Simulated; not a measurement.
# TmTl, a composed functional: a self-consistent calculation at fixed positions

Program: an electronic-structure code (development build), plane waves with its own PAW datasets. The cell is strained, with displaced atoms. It was generated, and needn't be a real material.

## Input

Lengths are in Å, energies in eV and positions fractional. Keys for the starting density, mixing and convergence are left out.

```yaml
crystal:
  lattice:
    - [3.607925, -0.041143, -0.007634]
    - [-0.041143, 3.718896, 0.035153]
    - [-0.007634, 0.035153, 3.661158]
  atoms:
    - { symbol: Tm, position: [0.52538, 0.560718, 0.515604] }
    - { symbol: Tl, position: [0.99201, 0.042599, 0.93779] }
kpoints:
  mp_grid: { grid: [5, 5, 5], shift: [0.5, 0.0, 0.0] }
magnetization:
  spin_polarized: false
scf:
  occupations: { method: fermi_dirac }
  lower_state_search: "off"
hamiltonian:
  pseudopotentials: { kind: paw }
  xc: { exchange: rpbe, correlation: pbe }
basis:
  ecutwfc: 420
```

## Result

- Free energy: -24382.7166 eV per cell, -12191.3583 eV per atom (its zero depends on the PAW datasets)
- Energy extrapolated to zero smearing: -24382.5376 eV per cell
- Valence electrons: 36
- k-points at the start of the run: 63
- Spin: not polarised

Electrons near each atom are the smooth valence density's integral over a sphere (radii in Å: Tm 1.40, Tl 1.40). The spheres may overlap, only waves up to 11 Å⁻¹ are summed, and the values aren't ionic charges.

| Atom | Electrons |
|---|---|
| Tm 1 | 20.95 |
| Tl 2 | 11.49 |

Long-wave Fourier components of the smooth valence density, as its integral over the cell times exp(-iG·r), in electrons:

| h k l | d, Å | Re | Im |
|---|---|---|---|
| 0 1 0 | 3.718 | -8.14 | 4.31 |
| 0 0 1 | 3.661 | -9.63 | 4.93 |
| 1 0 0 | 3.607 | -8.87 | 3.18 |
| 0 1 1 | 2.634 | 18.8 | -5.99 |
| 1 -1 0 | 2.618 | 19.7 | 5.02 |
| 0 1 -1 | 2.584 | 18.3 | -7.52 |
| 1 0 -1 | 2.574 | 19.7 | -2.78 |
| 1 0 1 | 2.564 | 19.0 | -1.22 |
| 1 1 0 | 2.560 | 17.8 | -8.57 |
| 1 -1 -1 | 2.146 | -7.67 | -4.26 |
| 1 -1 1 | 2.114 | -9.15 | 1.16 |
| 1 1 1 | 2.108 | -5.87 | 8.08 |
| 1 1 -1 | 2.088 | -7.74 | 2.94 |
| 0 2 0 | 1.859 | 10.6 | -9.13 |

This state isn't known to be the ground state.
